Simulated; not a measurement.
# NaLi5Sn4, PBEsol with spin-orbit coupling: a self-consistent calculation at fixed positions

Program: an electronic-structure code (development build), plane waves with its own PAW datasets. The cell is strained, with displaced atoms. It was generated, and needn't be a real material.

## Input

Lengths are in Å, energies in eV and positions fractional. Keys for the starting density, mixing and convergence are left out.

```yaml
crystal:
  lattice:
    - [4.810174, -0.003108, -0.027485]
    - [-2.407779, 4.093546, 0.049516]
    - [-2.467685, 1.458281, 10.611284]
  atoms:
    - { symbol: Na, position: [0.537854, 0.486612, 0.479927] }
    - { symbol: Li, position: [0.571278, 0.428105, 0.755707] }
    - { symbol: Li, position: [0.932102, 0.113349, 0.80171] }
    - { symbol: Sn, position: [0.756635, 0.230706, 0.298343] }
    - { symbol: Sn, position: [0.662597, 0.321637, 0.051351] }
    - { symbol: Li, position: [0.887916, 0.180369, 0.545809] }
    - { symbol: Sn, position: [0.253508, 0.821364, 0.668942] }
    - { symbol: Li, position: [0.109754, 0.986398, 0.190461] }
    - { symbol: Sn, position: [0.266092, 0.664563, 0.949574] }
    - { symbol: Li, position: [0.123792, 0.82957, 0.423787] }
kpoints:
  mp_grid: { grid: [5, 5, 2], shift: [0.5, 0.5, 0.0] }
magnetization:
  noncollinear: true
  spin_orbit: true
scf:
  occupations: { method: fermi_dirac }
hamiltonian:
  pseudopotentials: { kind: paw_fr }
  xc: pbesol
basis:
  ecutwfc: 420
```

## Result

- Free energy: -26300.3088 eV per cell, -2630.0309 eV per atom (its zero depends on the PAW datasets)
- Energy extrapolated to zero smearing: -26300.2654 eV per cell
- Valence electrons: 80
- k-points at the start of the run: 26
- Spin: spinor wavefunctions, with every site's spin moment under 0.01 μB

Electrons near each atom are the smooth valence density's integral over a sphere (radii in Å: Na 1.40, Li 1.40, Sn 1.40). The spheres may overlap, only waves up to 11 Å⁻¹ are summed, and the values aren't ionic charges.

| Atom | Electrons |
|---|---|
| Na 1 | 8.37 |
| Li 2 | 2.66 |
| Li 3 | 2.59 |
| Sn 4 | 12.39 |
| Sn 5 | 12.36 |
| Li 6 | 2.74 |
| Sn 7 | 12.35 |
| Li 8 | 2.60 |
| Sn 9 | 12.25 |
| Li 10 | 2.77 |

Long-wave Fourier components of the smooth valence density, as its integral over the cell times exp(-iG·r), in electrons:

| h k l | d, Å | Re | Im |
|---|---|---|---|
| 0 0 1 | 10.584 | 2.90 | 0.10 |
| 0 0 2 | 5.292 | 7.75 | -0.72 |
| 1 -1 -1 | 4.124 | -7.70 | 0.73 |
| 1 0 0 | 4.109 | -8.47 | 0.60 |
| 0 1 0 | 4.049 | -7.50 | -4.16 |
| 1 0 -1 | 4.011 | -21.1 | -1.15 |
| 1 -1 0 | 3.996 | -23.1 | -8.54 |
| 0 1 1 | 3.979 | -24.0 | -0.62 |
| 1 -1 -2 | 3.706 | 16.0 | -3.31 |
| 1 0 1 | 3.672 | 18.7 | -1.50 |
| 0 1 -1 | 3.611 | 13.6 | -2.05 |
| 0 0 3 | 3.528 | 15.7 | -0.05 |
| 1 0 -2 | 3.473 | -7.03 | -3.78 |
| 0 1 2 | 3.467 | -14.9 | -1.55 |

This state isn't known to be the ground state.
